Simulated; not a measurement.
# B3NaBa4N6, r2SCAN: a self-consistent calculation at fixed positions

Program: an electronic-structure code (development build), plane waves with its own PAW datasets. The cell is disordered. It was generated, and needn't be a real material.

## Input

Lengths are in Å, energies in eV and positions fractional. Keys for the starting density, mixing and convergence are left out.

```yaml
crystal:
  lattice:
    - [5.475911, 0.119415, -0.848653]
    - [0.020827, 7.187932, -1.097631]
    - [-0.396691, 0.05671, 6.658839]
  atoms:
    - { symbol: B, position: [0.546388, 0.485109, 0.268389] }
    - { symbol: B, position: [0.349942, 0.48805, 0.476224] }
    - { symbol: B, position: [0.732065, 0.476708, 0.566662] }
    - { symbol: Na, position: [0.131832, 0.669622, 0.209081] }
    - { symbol: Ba, position: [0.460189, 0.706097, 0.869981] }
    - { symbol: Ba, position: [0.805671, 0.297943, 0.995165] }
    - { symbol: Ba, position: [0.703747, 0.834074, 0.458381] }
    - { symbol: Ba, position: [0.114217, 0.212467, 0.580613] }
    - { symbol: "N", position: [0.628882, 0.013187, 0.125933] }
    - { symbol: "N", position: [0.896312, 0.904155, 0.033825] }
    - { symbol: "N", position: [0.244895, 0.856358, 0.534803] }
    - { symbol: "N", position: [0.610347, 0.20694, 0.429249] }
    - { symbol: "N", position: [0.942336, 0.677829, 0.850117] }
    - { symbol: "N", position: [0.254324, 0.415767, 0.978307] }
kpoints:
  mp_grid: { grid: [4, 3, 3], shift: [0.5, 0.5, 0.0] }
magnetization:
  spin_polarized: false
scf:
  occupations: { method: fermi_dirac }
  lower_state_search: "off"
hamiltonian:
  pseudopotentials: { kind: paw }
  xc: r2scan
basis:
  ecutwfc: 500
```

## Result

- Free energy: -28110.5094 eV per cell, -2007.8935 eV per atom (its zero depends on the PAW datasets)
- Energy extrapolated to zero smearing: -28110.3243 eV per cell
- Valence electrons: 88
- k-points at the start of the run: 18
- Spin: not polarised

Electrons near each atom are the smooth valence density's integral over a sphere (radii in Å: B 1.15, Na 1.40, Ba 1.40, N 1.02). The spheres may overlap, only waves up to 11 Å⁻¹ are summed, and the values aren't ionic charges.

| Atom | Electrons |
|---|---|
| B 1 | 2.46 |
| B 2 | 2.45 |
| B 3 | 2.38 |
| Na 4 | 8.57 |
| Ba 5 | 7.50 |
| Ba 6 | 7.42 |
| Ba 7 | 7.47 |
| Ba 8 | 7.45 |
| N 9 | 4.46 |
| N 10 | 4.43 |
| N 11 | 4.54 |
| N 12 | 4.41 |
| N 13 | 4.41 |
| N 14 | 4.49 |

Long-wave Fourier components of the smooth valence density, as the integral over the cell of the density times exp(-iG·r), in electrons:

| h k l | d, Å | Re | Im |
|---|---|---|---|
| 0 1 0 | 7.196 | -3.86 | 9.13 |
| 0 0 1 | 6.460 | 2.12 | -3.14 |
| 1 0 0 | 5.416 | 1.56 | 3.04 |
| 0 1 -1 | 5.168 | -7.72 | 5.16 |
| 1 0 -1 | 4.652 | 2.25 | 2.28 |
| 0 1 1 | 4.512 | -4.49 | 0.97 |
| 1 1 0 | 4.365 | 3.89 | 9.56 |
| 1 -1 0 | 4.291 | -5.12 | 7.51 |
| 1 1 -1 | 4.125 | -12.9 | 11.6 |
| 1 0 1 | 3.783 | 6.85 | 4.65 |
| 1 -1 -1 | 3.720 | -3.44 | -2.74 |
| 0 2 0 | 3.598 | -12.2 | 2.22 |
| 1 -1 1 | 3.445 | -4.92 | 12.8 |
| 0 2 -1 | 3.342 | 5.13 | 4.19 |

This state isn't known to be the ground state.
